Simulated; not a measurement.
# Co4Tm2, a composed functional: a self-consistent calculation at fixed positions

Program: an electronic-structure code (development build), plane waves with its own PAW datasets. The cell is a known structure type with other elements put in, at an estimated volume. It was generated, and needn't be a real material.

## Input

Lengths are in Å, energies in eV and positions fractional. Keys for the starting density, mixing and convergence are left out.

```yaml
crystal:
  lattice:
    - [0.0, 3.597837, 3.597837]
    - [3.597837, 0.0, 3.597837]
    - [3.597837, 3.597837, 0.0]
  atoms:
    - { symbol: Co, position: [0.625, 0.625, 0.625] }
    - { symbol: Co, position: [0.125, 0.625, 0.625] }
    - { symbol: Co, position: [0.625, 0.625, 0.125] }
    - { symbol: Co, position: [0.625, 0.125, 0.625] }
    - { symbol: Tm, position: [0.0, 0.0, 0.0] }
    - { symbol: Tm, position: [0.25, 0.25, 0.25] }
kpoints:
  mp_grid: { grid: [4, 4, 4], shift: [0.0, 0.0, 0.0] }
magnetization:
  spin_polarized: false
scf:
  occupations: { method: fermi_dirac, width: 0.0661 }
  lower_state_search: standard
hamiltonian:
  pseudopotentials: { kind: paw }
  xc: { exchange: r2scan, correlation: pbesol }
basis:
  ecutwfc: 500
```

## Result

- Free energy: -46407.9439 eV per cell, -7734.6573 eV per atom (its zero depends on the PAW datasets)
- Energy extrapolated to zero smearing: -46407.7080 eV per cell
- Valence electrons: 114
- k-points at the start of the run: 36 (the crystal's symmetry wasn't imposed)
- Spin: not polarised

Electrons near each atom are the smooth valence density's integral over a sphere (radii in Å: Co 1.39, Tm 1.40). The spheres may overlap, only waves up to 11 Å⁻¹ are summed, and the values aren't ionic charges.

| Atom | Electrons |
|---|---|
| Co 1 | 16.73 |
| Co 2 | 16.73 |
| Co 3 | 16.73 |
| Co 4 | 16.73 |
| Tm 5 | 21.01 |
| Tm 6 | 21.01 |

Long-wave Fourier components of the smooth valence density, as its integral over the cell times exp(-iG·r), in electrons:

| h k l | d, Å | Re | Im |
|---|---|---|---|
| 1 1 1 | 4.154 | -2.01 | -2.01 |
| 0 0 1 | 4.154 | -2.01 | 2.01 |
| 0 1 0 | 4.154 | -2.01 | 2.01 |
| 1 0 0 | 4.154 | -2.01 | 2.01 |
| 1 1 2 | 2.544 | 28.3 | 0.00 |
| 1 2 1 | 2.544 | 28.3 | 0.00 |
| 1 -1 0 | 2.544 | 28.3 | 0.00 |
| 2 1 1 | 2.544 | 28.3 | 0.00 |
| 0 1 -1 | 2.544 | 28.3 | 0.00 |
| 1 0 -1 | 2.544 | 28.3 | 0.00 |
| 0 1 2 | 2.170 | 27.0 | 27.0 |
| 0 2 1 | 2.170 | 27.0 | 27.0 |
| 1 0 2 | 2.170 | 27.0 | 27.0 |
| 1 2 0 | 2.170 | 27.0 | 27.0 |

This state isn't known to be the ground state.
